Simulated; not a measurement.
# Tl3Sm2Mg3, a composed functional: a self-consistent calculation at fixed positions

Program: an electronic-structure code (development build), plane waves with its own PAW datasets. The cell is a crystal's, with a point defect. It was generated, and needn't be a real material.

## Input

Lengths are in Å, energies in eV and positions fractional. Keys for the starting density, mixing and convergence are left out.

```yaml
crystal:
  lattice:
    - [3.802356, 6.583111, -0.000778]
    - [-3.799344, 6.581372, -0.001233]
    - [0.000278, -0.000711, 4.658547]
  atoms:
    - { symbol: Tl, position: [0.369671, 0.297124, 0.546887] }
    - { symbol: Tl, position: [0.672697, 0.659252, 0.579034] }
    - { symbol: Tl, position: [0.052024, 0.957577, 0.020525] }
    - { symbol: Sm, position: [0.59116, 0.425087, 0.992784] }
    - { symbol: Sm, position: [0.011965, 0.60588, 0.986493] }
    - { symbol: Mg, position: [0.252543, 0.798834, 0.520653] }
    - { symbol: Mg, position: [0.75899, 0.955012, 0.491666] }
    - { symbol: Mg, position: [0.998085, 0.271315, 0.513364] }
kpoints:
  mp_grid: { grid: [3, 3, 4], shift: [0.0, 0.0, 0.0] }
magnetization:
  spin_polarized: false
scf:
  occupations: { method: fermi_dirac }
  lower_state_search: "off"
hamiltonian:
  pseudopotentials: { kind: paw }
  xc: { exchange: { rpbe: 0.83, slater: 0.17 }, correlation: pbesol }
basis:
  ecutwfc: 420
```

## Result

- Free energy: -56414.3982 eV per cell, -7051.7998 eV per atom (its zero depends on the PAW datasets)
- Energy extrapolated to zero smearing: -56413.5182 eV per cell
- Valence electrons: 101
- k-points at the start of the run: 19
- Spin: not polarised

Electrons near each atom are the smooth valence density's integral over a sphere (radii in Å: Tl 1.40, Sm 1.40, Mg 1.40). The spheres may overlap, only waves up to 11 Å⁻¹ are summed, and the values aren't ionic charges.

| Atom | Electrons |
|---|---|
| Tl 1 | 11.37 |
| Tl 2 | 11.54 |
| Tl 3 | 11.50 |
| Sm 4 | 13.69 |
| Sm 5 | 13.74 |
| Mg 6 | 8.98 |
| Mg 7 | 8.94 |
| Mg 8 | 8.90 |

Long-wave Fourier components of the smooth valence density, as its integral over the cell times exp(-iG·r), in electrons:

| h k l | d, Å | Re | Im |
|---|---|---|---|
| 1 0 0 | 6.584 | 9.26 | 4.61 |
| 1 1 0 | 6.582 | 8.99 | 4.05 |
| 0 1 0 | 6.582 | -11.2 | 6.15 |
| 0 0 1 | 4.659 | -9.38 | 9.24 |
| 1 1 -1 | 3.803 | 12.2 | 11.0 |
| 1 0 -1 | 3.803 | 11.7 | 4.84 |
| 0 1 -1 | 3.803 | -10.2 | 9.04 |
| 1 0 1 | 3.803 | 9.77 | -2.29 |
| 1 1 1 | 3.802 | 16.5 | 3.88 |
| 0 1 1 | 3.802 | -12.8 | -1.80 |
| 2 1 0 | 3.801 | -1.54 | -7.57 |
| 1 -1 0 | 3.801 | 13.9 | -11.5 |
| 1 2 0 | 3.800 | 10.5 | 5.13 |
| 2 0 0 | 3.292 | 7.19 | -12.1 |

This state isn't known to be the ground state.
